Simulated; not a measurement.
# Na4HgP2, PBE: a self-consistent calculation at fixed positions

Program: an electronic-structure code (development build), plane waves with its own PAW datasets. The cell matches entry 7222946 of the Crystallography Open Database, at 0.996 times its volume per atom.

## Input

Lengths are in Å, energies in eV and positions fractional. Keys for the starting density, mixing and convergence are left out.

```yaml
crystal:
  lattice:
    - [5.001378, 0.0, 0.0]
    - [-2.500689, 4.331325, 0.0]
    - [0.0, -2.887547, 8.471114]
  atoms:
    - { symbol: Na, position: [0.2075, 0.415, 0.6225] }
    - { symbol: Na, position: [0.7925, 0.585, 0.3775] }
    - { symbol: Hg, position: [0.0, 0.0, 0.0] }
    - { symbol: P, position: [0.0933, 0.1866, 0.2799] }
    - { symbol: P, position: [0.9067, 0.8134, 0.7201] }
    - { symbol: Na, position: [0.4019, 0.8038, 0.2057] }
    - { symbol: Na, position: [0.5981, 0.1962, 0.7943] }
kpoints:
  mp_grid: { grid: [4, 5, 2], shift: [0.5, 0.0, 0.0] }
magnetization:
  spin_polarized: false
scf:
  occupations: { method: gaussian, width: 0.0316 }
  lower_state_search: "off"
hamiltonian:
  pseudopotentials: { kind: paw }
  xc: pbe
basis:
  ecutwfc: 420
```

## Result

- Free energy: -21273.0983 eV per cell, -3039.0140 eV per atom (its zero depends on the PAW datasets)
- Energy extrapolated to zero smearing: -21273.0983 eV per cell
- Valence electrons: 66
- k-points at the start of the run: 20
- Spin: not polarised

Electrons near each atom are the smooth valence density's integral over a sphere (radii in Å: Na 1.40, Hg 1.40, P 1.39). The spheres may overlap, only waves up to 11 Å⁻¹ are summed, and the values aren't ionic charges.

| Atom | Electrons |
|---|---|
| Na 1 | 8.27 |
| Na 2 | 8.27 |
| Hg 3 | 18.76 |
| P 4 | 4.48 |
| P 5 | 4.48 |
| Na 6 | 8.28 |
| Na 7 | 8.28 |

Long-wave Fourier components of the smooth valence density, as its integral over the cell times exp(-iG·r), in electrons:

| h k l | d, Å | Re | Im |
|---|---|---|---|
| 0 0 1 | 8.471 | 9.43 | 0.00 |
| 0 1 -1 | 4.270 | 12.7 | 0.00 |
| 1 0 0 | 4.270 | 12.7 | 0.00 |
| 1 -1 0 | 4.270 | 12.7 | 0.00 |
| 0 0 2 | 4.236 | -2.88 | 0.00 |
| 0 1 0 | 4.100 | 9.83 | 0.00 |
| 1 0 -1 | 4.100 | 9.83 | 0.00 |
| 1 -1 1 | 4.100 | 9.83 | 0.00 |
| 0 1 -2 | 3.579 | 6.40 | 0.00 |
| 1 0 1 | 3.579 | 6.40 | 0.00 |
| 1 -1 -1 | 3.579 | 6.40 | 0.00 |
| 0 1 1 | 3.297 | 36.3 | 0.00 |
| 1 0 -2 | 3.297 | 36.3 | 0.00 |
| 1 -1 2 | 3.297 | 36.3 | 0.00 |

This state isn't known to be the ground state.
